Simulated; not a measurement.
# O6Ba2YRu, PBE: a self-consistent calculation at fixed positions

Program: an electronic-structure code (development build), plane waves with its own PAW datasets. The cell matches entry 1529601 of the Crystallography Open Database, at 0.991 times its volume per atom.

## Input

Lengths are in Å, energies in eV and positions fractional. Keys for the starting density, mixing and convergence are left out.

```yaml
crystal:
  lattice:
    - [0.0, 4.156685, 4.156685]
    - [4.156685, 0.0, 4.156685]
    - [4.156685, 4.156685, 0.0]
  atoms:
    - { symbol: O, position: [0.7343, 0.2657, 0.2657] }
    - { symbol: O, position: [0.2657, 0.7343, 0.2657] }
    - { symbol: O, position: [0.2657, 0.7343, 0.7343] }
    - { symbol: O, position: [0.7343, 0.2657, 0.7343] }
    - { symbol: O, position: [0.2657, 0.2657, 0.7343] }
    - { symbol: O, position: [0.7343, 0.7343, 0.2657] }
    - { symbol: Ba, position: [0.25, 0.25, 0.25] }
    - { symbol: Ba, position: [0.75, 0.75, 0.75] }
    - { symbol: "Y", position: [0.0, 0.0, 0.0] }
    - { symbol: Ru, position: [0.5, 0.5, 0.5] }
kpoints:
  mp_grid: { grid: [4, 4, 4], shift: [0.0, 0.0, 0.0] }
magnetization:
  spin_polarized: false
scf:
  occupations: { method: fermi_dirac }
  lower_state_search: "off"
hamiltonian:
  pseudopotentials: { kind: paw }
  xc: pbe
basis:
  ecutwfc: 420
```

## Result

- Free energy: -25040.5136 eV per cell, -2504.0514 eV per atom (its zero depends on the PAW datasets)
- Energy extrapolated to zero smearing: -25040.3948 eV per cell
- Valence electrons: 83
- k-points at the start of the run: 8
- Spin: not polarised

Electrons near each atom are the smooth valence density's integral over a sphere (radii in Å: O 0.95, Ba 1.40, Y 1.40, Ru 1.40). The spheres may overlap, only waves up to 11 Å⁻¹ are summed, and the values aren't ionic charges.

| Atom | Electrons |
|---|---|
| O 1 | 5.69 |
| O 2 | 5.69 |
| O 3 | 5.69 |
| O 4 | 5.69 |
| O 5 | 5.69 |
| O 6 | 5.69 |
| Ba 7 | 7.37 |
| Ba 8 | 7.37 |
| Y 9 | 9.28 |
| Ru 10 | 15.98 |

Long-wave Fourier components of the smooth valence density, as its integral over the cell times exp(-iG·r), in electrons:

| h k l | d, Å | Re | Im |
|---|---|---|---|
| 0 0 1 | 4.800 | -8.01 | 0.00 |
| 0 1 0 | 4.800 | -8.01 | 0.00 |
| 1 0 0 | 4.800 | -8.01 | 0.00 |
| 1 1 1 | 4.800 | -8.01 | 0.00 |
| 0 1 1 | 4.157 | 18.7 | 0.00 |
| 1 0 1 | 4.157 | 18.7 | 0.00 |
| 1 1 0 | 4.157 | 18.7 | 0.00 |
| 0 1 -1 | 2.939 | 12.4 | 0.00 |
| 1 0 -1 | 2.939 | 12.4 | 0.00 |
| 1 1 2 | 2.939 | 12.4 | 0.00 |
| 1 2 1 | 2.939 | 12.4 | 0.00 |
| 1 -1 0 | 2.939 | 12.4 | 0.00 |
| 2 1 1 | 2.939 | 12.4 | 0.00 |
| 0 1 2 | 2.507 | -2.88 | 0.00 |

This state isn't known to be the ground state.
